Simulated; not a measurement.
# Ni2O2, revPBE: a self-consistent calculation at fixed positions

Program: an electronic-structure code (development build), plane waves with its own PAW datasets. The cell is a known structure type with other elements put in, at an estimated volume, with no exact symmetry. It was generated, and needn't be a real material.

## Input

Lengths are in Å, energies in eV and positions fractional. Keys for the starting density, mixing and convergence are left out.

```yaml
crystal:
  lattice:
    - [-2.124258, 4.231421, 2.137384]
    - [2.120941, 0.00524, 2.123586]
    - [2.121183, 2.111673, 0.004999]
  atoms:
    - { symbol: Ni, position: [0.955993, 0.926579, 0.125214], spin: 1.46, spin_axis: [0.94649, -0.30822, 0.09575] }
    - { symbol: Ni, position: [0.495364, 0.451821, 0.029429], spin: 1.46, spin_axis: [-0.36504, 0.69404, 0.62053] }
    - { symbol: O, position: [0.243246, 0.713388, 0.515012] }
    - { symbol: O, position: [0.748226, 0.293693, 0.460854] }
kpoints:
  mp_grid: { grid: [4, 7, 7], shift: [0.0, 0.5, 0.5] }
magnetization:
  noncollinear: true
  spin_orbit: false
scf:
  occupations: { method: cold, width: 0.1359 }
hamiltonian:
  pseudopotentials: { kind: paw }
  xc: revpbe
basis:
  ecutwfc: 420
```

## Result

The moments were held by a constraint that the input above leaves out: spin_locking {"lock_directions": true}.

- Free energy: -12820.9524 eV per cell, -3205.2381 eV per atom (its zero depends on the PAW datasets)
- Energy extrapolated to zero smearing: -12820.9524 eV per cell
- Valence electrons: 48
- k-points at the start of the run: 99
- Spin: spinor wavefunctions
- Total spin moment of the cell: about (1.0, 0.7, 1.2) μB

Electrons near each atom are the smooth valence density's integral over a sphere (radii in Å: Ni 1.38, O 0.95). The spheres may overlap, only waves up to 11 Å⁻¹ are summed, and the values aren't ionic charges. The spin moments are the program's own, under a smooth weight round each atom that overlaps its neighbours', so an atom can show some of a neighbour's spin and they needn't add up to the total.

| Atom | Electrons | Spin moment (x, y, z), μB |
|---|---|---|
| Ni 1 | 17.90 | 1.30, -0.41, 0.15 |
| Ni 2 | 17.58 | -0.48, 0.94, 0.85 |
| O 3 | 5.60 | 0.08, 0.11, 0.16 |
| O 4 | 5.75 | 0.22, 0.04, 0.15 |

Long-wave Fourier components of the smooth valence density, as its integral over the cell times exp(-iG·r), in electrons:

| h k l | d, Å | Re | Im |
|---|---|---|---|
| 1 0 0 | 4.907 | -0.43 | 3.84 |
| 0 1 1 | 2.559 | 0.08 | -5.40 |
| 0 1 0 | 2.556 | -2.70 | 1.87 |
| 1 0 1 | 2.546 | -0.25 | -4.00 |
| 2 0 0 | 2.453 | 14.8 | 6.70 |
| 1 1 1 | 2.451 | 16.6 | 0.57 |
| 0 0 1 | 2.443 | 13.0 | -11.4 |
| 1 -1 0 | 2.443 | 16.2 | -5.89 |
| 1 1 0 | 2.124 | 24.8 | 11.0 |
| 1 -1 -1 | 2.122 | 26.4 | 5.09 |
| 2 0 1 | 2.112 | 27.8 | -3.12 |
| 2 1 1 | 1.949 | -0.75 | 0.43 |
| 1 0 -1 | 1.947 | -6.18 | 6.83 |
| 2 -1 0 | 1.942 | 1.55 | 3.52 |
